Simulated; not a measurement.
# Sn2Zr6, a composed functional: a self-consistent calculation at fixed positions

Program: an electronic-structure code (development build), plane waves with its own PAW datasets. The cell is strained, with displaced atoms. It was generated, and needn't be a real material.

## Input

Lengths are in Å, energies in eV and positions fractional. Keys for the starting density, mixing and convergence are left out.

```yaml
crystal:
  lattice:
    - [5.83221, -0.135208, 0.031369]
    - [-0.135208, 5.631423, 0.160867]
    - [0.031369, 0.160867, 5.600021]
  atoms:
    - { symbol: Sn, position: [0.991957, 0.981752, 0.992759] }
    - { symbol: Sn, position: [0.521314, 0.509446, 0.490353] }
    - { symbol: Zr, position: [0.242595, 0.995383, 0.498836] }
    - { symbol: Zr, position: [0.505434, 0.783732, 0.03159] }
    - { symbol: Zr, position: [0.749548, 0.989505, 0.525947] }
    - { symbol: Zr, position: [0.499224, 0.254505, 0.990654] }
    - { symbol: Zr, position: [0.987216, 0.490473, 0.752221] }
    - { symbol: Zr, position: [0.002019, 0.505615, 0.261869] }
kpoints:
  mp_grid: { grid: [2, 2, 3], shift: [0, 0, 0] }
magnetization:
  spin_polarized: false
scf:
  occupations: { method: fermi_dirac, width: 0.0149 }
hamiltonian:
  pseudopotentials: { kind: paw }
  xc:
    exchange: pbe
    correlation: pbe
    exx: { coeff: 0.498, omega: 0.102 }
basis:
  ecutwfc: 420
```

## Result

The hybrid ran on the mesh above. Its free energy and density were then corrected to a 3×3×3 mesh, by adding the change that a PBE run showed between the two meshes.

- Free energy: -37197.4958 eV per cell, -4649.6870 eV per atom (its zero depends on the PAW datasets)
- Valence electrons: 100
- k-points at the start of the run: 8
- Spin: not polarised

Electrons near each atom are the smooth valence density's integral over a sphere (radii in Å: Sn 1.40, Zr 1.40). The spheres may overlap, only waves up to 11 Å⁻¹ are summed, and the values aren't ionic charges.

| Atom | Electrons |
|---|---|
| Sn 1 | 12.43 |
| Sn 2 | 12.42 |
| Zr 3 | 9.90 |
| Zr 4 | 10.04 |
| Zr 5 | 9.95 |
| Zr 6 | 9.96 |
| Zr 7 | 9.99 |
| Zr 8 | 9.98 |

Long-wave Fourier components of the smooth valence density, as its integral over the cell times exp(-iG·r), in electrons:

| h k l | d, Å | Re | Im |
|---|---|---|---|
| 1 0 0 | 5.827 | 0.47 | 3.20 |
| 0 1 0 | 5.620 | 1.67 | 2.56 |
| 0 0 1 | 5.593 | -0.64 | 0.02 |
| 1 -1 0 | 4.145 | 3.96 | -1.92 |
| 0 1 1 | 4.084 | 9.18 | 1.46 |
| 1 0 1 | 4.061 | 1.74 | 1.69 |
| 1 0 -1 | 4.009 | 5.73 | -2.72 |
| 1 1 0 | 3.952 | 2.62 | -0.77 |
| 0 1 -1 | 3.855 | 3.77 | -2.38 |
| 1 -1 -1 | 3.384 | -1.60 | -0.18 |
| 1 1 1 | 3.305 | -2.68 | 3.65 |
| 1 -1 1 | 3.278 | -0.56 | 0.12 |
| 1 1 -1 | 3.155 | 0.68 | 3.21 |
| 2 0 0 | 2.913 | 27.2 | -1.41 |

This state isn't known to be the ground state.
